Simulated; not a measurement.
# H3Ti2Fe2, r2SCAN: a self-consistent calculation at fixed positions

Program: an electronic-structure code (development build), plane waves with its own PAW datasets. The cell is a crystal's, with a point defect. It was generated, and needn't be a real material.

## Input

Lengths are in Å, energies in eV and positions fractional. Keys for the starting density, mixing and convergence are left out.

```yaml
crystal:
  lattice:
    - [4.579425, 0.064102, -0.021448]
    - [-0.497277, 4.465106, -0.016389]
    - [-0.012915, -0.011565, 2.737832]
  atoms:
    - { symbol: H, position: [0.002797, 0.980534, 0.034973] }
    - { symbol: Ti, position: [0.272392, 0.234152, 0.508395] }
    - { symbol: Ti, position: [0.735872, 0.76404, 0.513745] }
    - { symbol: H, position: [0.496233, 0.996955, 0.97865] }
    - { symbol: H, position: [0.992816, 0.510163, 0.500636] }
    - { symbol: Fe, position: [0.191565, 0.729462, 0.009533] }
    - { symbol: Fe, position: [0.805718, 0.266399, 0.023799] }
kpoints:
  mp_grid: { grid: [4, 4, 7], shift: [0.5, 0.0, 0.5] }
magnetization:
  spin_polarized: true
  magnetic_field: 10.47
scf:
  occupations: { method: fermi_dirac, width: 0.0528 }
hamiltonian:
  pseudopotentials: { kind: paw }
  xc: r2scan
basis:
  ecutwfc: 500
```

## Result

- Free energy: -14028.8885 eV per cell, -2004.1269 eV per atom (its zero depends on the PAW datasets)
- Energy extrapolated to zero smearing: -14028.8767 eV per cell
- Valence electrons: 59
- k-points at the start of the run: 56
- Spin: collinear
- Total spin moment of the cell: about 0.1 μB

Electrons near each atom are the smooth valence density's integral over a sphere (radii in Å: H 0.66, Ti 1.40, Fe 1.40). The spheres may overlap, only waves up to 11 Å⁻¹ are summed, and the values aren't ionic charges. The spin moments are the program's own, from other spheres that don't overlap.

| Atom | Electrons | Spin moment, μB |
|---|---|---|
| H 1 | 0.86 | 0.00 |
| Ti 2 | 11.30 | -0.01 |
| Ti 3 | 11.40 | -0.09 |
| H 4 | 0.75 | 0.00 |
| H 5 | 0.79 | 0.00 |
| Fe 6 | 16.48 | -1.28 |
| Fe 7 | 16.31 | 1.60 |

Long-wave Fourier components of the smooth valence density, as its integral over the cell times exp(-iG·r), in electrons:

| h k l | d, Å | Re | Im |
|---|---|---|---|
| 1 0 0 | 4.558 | 8.28 | 0.14 |
| 0 1 0 | 4.471 | -0.65 | 0.15 |
| 1 -1 0 | 3.359 | -8.77 | -0.60 |
| 1 1 0 | 3.048 | 5.26 | 0.82 |
| 0 0 1 | 2.738 | 8.72 | -1.39 |
| 1 0 -1 | 2.358 | 6.94 | 0.87 |
| 0 1 -1 | 2.344 | -0.75 | -0.15 |
| 1 0 1 | 2.336 | 8.13 | -1.10 |
| 0 1 1 | 2.326 | -2.83 | 0.36 |
| 2 0 0 | 2.279 | -23.6 | 0.38 |
| 0 2 0 | 2.236 | -27.4 | -0.51 |
| 1 -1 -1 | 2.123 | -26.8 | -1.97 |
| 1 -1 1 | 2.121 | -26.4 | 2.67 |
| 2 -1 0 | 2.115 | -12.8 | -0.02 |

This state isn't known to be the ground state.
